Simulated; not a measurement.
# N8Be4B4, r2SCAN: a self-consistent calculation at fixed positions

Program: an electronic-structure code (development build), plane waves with its own PAW datasets. The cell is a known structure type with other elements put in, then strained and with its atoms displaced. It was generated, and needn't be a real material.

## Input

Lengths are in Å, energies in eV and positions fractional. Keys for the starting density, mixing and convergence are left out.

```yaml
crystal:
  lattice:
    - [4.362347, 0.032451, -0.01907]
    - [0.037471, 5.135997, -0.029351]
    - [-0.017909, -0.023871, 4.158291]
  atoms:
    - { symbol: "N", position: [0.076137, 0.111449, 0.411209] }
    - { symbol: "N", position: [0.923269, 0.883459, 0.860272] }
    - { symbol: "N", position: [0.445269, 0.639936, 0.938589] }
    - { symbol: "N", position: [0.596846, 0.335861, 0.359299] }
    - { symbol: Be, position: [0.096017, 0.623851, 0.049032] }
    - { symbol: Be, position: [0.907827, 0.349505, 0.486965] }
    - { symbol: Be, position: [0.425101, 0.097279, 0.488876] }
    - { symbol: Be, position: [0.590402, 0.880034, 0.985891] }
    - { symbol: "N", position: [0.096447, 0.588501, 0.411595] }
    - { symbol: "N", position: [0.938154, 0.371639, 0.875776] }
    - { symbol: "N", position: [0.410074, 0.09663, 0.87256] }
    - { symbol: "N", position: [0.56064, 0.897523, 0.332984] }
    - { symbol: B, position: [0.092961, 0.138023, 0.023646] }
    - { symbol: B, position: [0.94177, 0.907677, 0.49955] }
    - { symbol: B, position: [0.406489, 0.638224, 0.49058] }
    - { symbol: B, position: [0.573309, 0.385898, 0.999674] }
kpoints:
  mp_grid: { grid: [4, 4, 4], shift: [0.5, 0.5, 0.0] }
magnetization:
  spin_polarized: false
scf:
  occupations: { method: cold, width: 0.0338 }
  lower_state_search: "off"
hamiltonian:
  pseudopotentials: { kind: paw }
  xc: r2scan
basis:
  ecutwfc: 500
```

## Result

- Free energy: -4078.0694 eV per cell, -254.8793 eV per atom (its zero depends on the PAW datasets)
- Energy extrapolated to zero smearing: -4078.0692 eV per cell
- Valence electrons: 60
- k-points at the start of the run: 32
- Spin: not polarised

Electrons near each atom are the smooth valence density's integral over a sphere (radii in Å: N 1.02, Be 1.31, B 1.15). The spheres may overlap, only waves up to 11 Å⁻¹ are summed, and the values aren't ionic charges.

| Atom | Electrons |
|---|---|
| N 1 | 5.75 |
| N 2 | 5.30 |
| N 3 | 5.41 |
| N 4 | 5.34 |
| Be 5 | 4.92 |
| Be 6 | 6.26 |
| Be 7 | 6.37 |
| Be 8 | 6.99 |
| N 9 | 5.43 |
| N 10 | 5.29 |
| N 11 | 5.35 |
| N 12 | 5.39 |
| B 13 | 4.21 |
| B 14 | 4.61 |
| B 15 | 3.71 |
| B 16 | 4.19 |

Long-wave Fourier components of the smooth valence density, as its integral over the cell times exp(-iG·r), in electrons:

| h k l | d, Å | Re | Im |
|---|---|---|---|
| 0 1 0 | 5.135 | 2.50 | -1.30 |
| 1 0 0 | 4.362 | -0.04 | -0.97 |
| 0 0 1 | 4.158 | 0.49 | -1.31 |
| 1 1 0 | 3.349 | 1.16 | -1.62 |
| 1 -1 0 | 3.301 | -0.80 | 1.55 |
| 0 1 -1 | 3.250 | -0.29 | -0.29 |
| 0 1 1 | 3.214 | -1.14 | 1.24 |
| 1 0 -1 | 3.023 | -2.90 | -2.01 |
| 1 0 1 | 2.997 | -2.69 | 3.67 |
| 1 1 -1 | 2.626 | -1.11 | -1.62 |
| 1 1 1 | 2.591 | -0.12 | -3.23 |
| 1 -1 1 | 2.586 | 2.38 | 1.77 |
| 1 -1 -1 | 2.584 | 0.40 | -1.12 |
| 0 2 0 | 2.568 | 2.32 | 0.04 |

This state isn't known to be the ground state.
